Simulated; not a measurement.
# Sr2SAl2, PBE: a self-consistent calculation at fixed positions

Program: an electronic-structure code (development build), plane waves with its own PAW datasets. The cell is a known structure type with other elements put in, then strained and with its atoms displaced. It was generated, and needn't be a real material.

## Input

Lengths are in Å, energies in eV and positions fractional. Keys for the starting density, mixing and convergence are left out.

```yaml
crystal:
  lattice:
    - [2.161105, 3.848214, -0.044877]
    - [-2.220527, 3.882522, 0.012774]
    - [-0.099667, -0.032043, 7.526511]
  atoms:
    - { symbol: Sr, position: [0.342956, 0.320905, 0.293374] }
    - { symbol: Sr, position: [0.639073, 0.683544, 0.708223] }
    - { symbol: S, position: [0.995951, 0.989099, 0.993623] }
    - { symbol: Al, position: [0.328282, 0.346785, 0.658005] }
    - { symbol: Al, position: [0.646606, 0.672539, 0.367739] }
kpoints:
  mp_grid: { grid: [5, 5, 3], shift: [0.5, 0.0, 0.0] }
magnetization:
  spin_polarized: false
scf:
  occupations: { method: fermi_dirac }
  lower_state_search: "off"
hamiltonian:
  pseudopotentials: { kind: paw }
  xc: pbe
basis:
  ecutwfc: 420
```

## Result

- Free energy: -9060.2250 eV per cell, -1812.0450 eV per atom (its zero depends on the PAW datasets)
- Energy extrapolated to zero smearing: -9060.1504 eV per cell
- Valence electrons: 32
- k-points at the start of the run: 38
- Spin: not polarised

Electrons near each atom are the smooth valence density's integral over a sphere (radii in Å: Sr 1.40, S 1.32, Al 1.40). The spheres may overlap, only waves up to 11 Å⁻¹ are summed, and the values aren't ionic charges.

| Atom | Electrons |
|---|---|
| Sr 1 | 8.34 |
| Sr 2 | 8.41 |
| S 3 | 5.07 |
| Al 4 | 2.17 |
| Al 5 | 2.23 |

Long-wave Fourier components of the smooth valence density, as its integral over the cell times exp(-iG·r), in electrons:

| h k l | d, Å | Re | Im |
|---|---|---|---|
| 0 0 1 | 7.524 | -2.10 | 0.47 |
| 1 1 0 | 3.865 | -2.91 | 0.08 |
| 0 1 0 | 3.837 | -2.35 | 0.41 |
| 1 0 0 | 3.785 | -4.46 | -0.38 |
| 0 0 2 | 3.762 | -6.58 | 0.48 |
| 1 1 -1 | 3.450 | -2.93 | -0.04 |
| 0 1 1 | 3.444 | -3.40 | 0.29 |
| 1 1 1 | 3.426 | 12.9 | 0.86 |
| 1 0 -1 | 3.419 | 12.6 | 0.48 |
| 0 1 -1 | 3.392 | 13.0 | -0.02 |
| 1 0 1 | 3.345 | -1.82 | -0.12 |
| 0 1 2 | 2.712 | 8.34 | 0.24 |
| 1 1 -2 | 2.708 | 8.63 | 0.32 |
| 1 0 -2 | 2.705 | 3.43 | 0.07 |

This state isn't known to be the ground state.
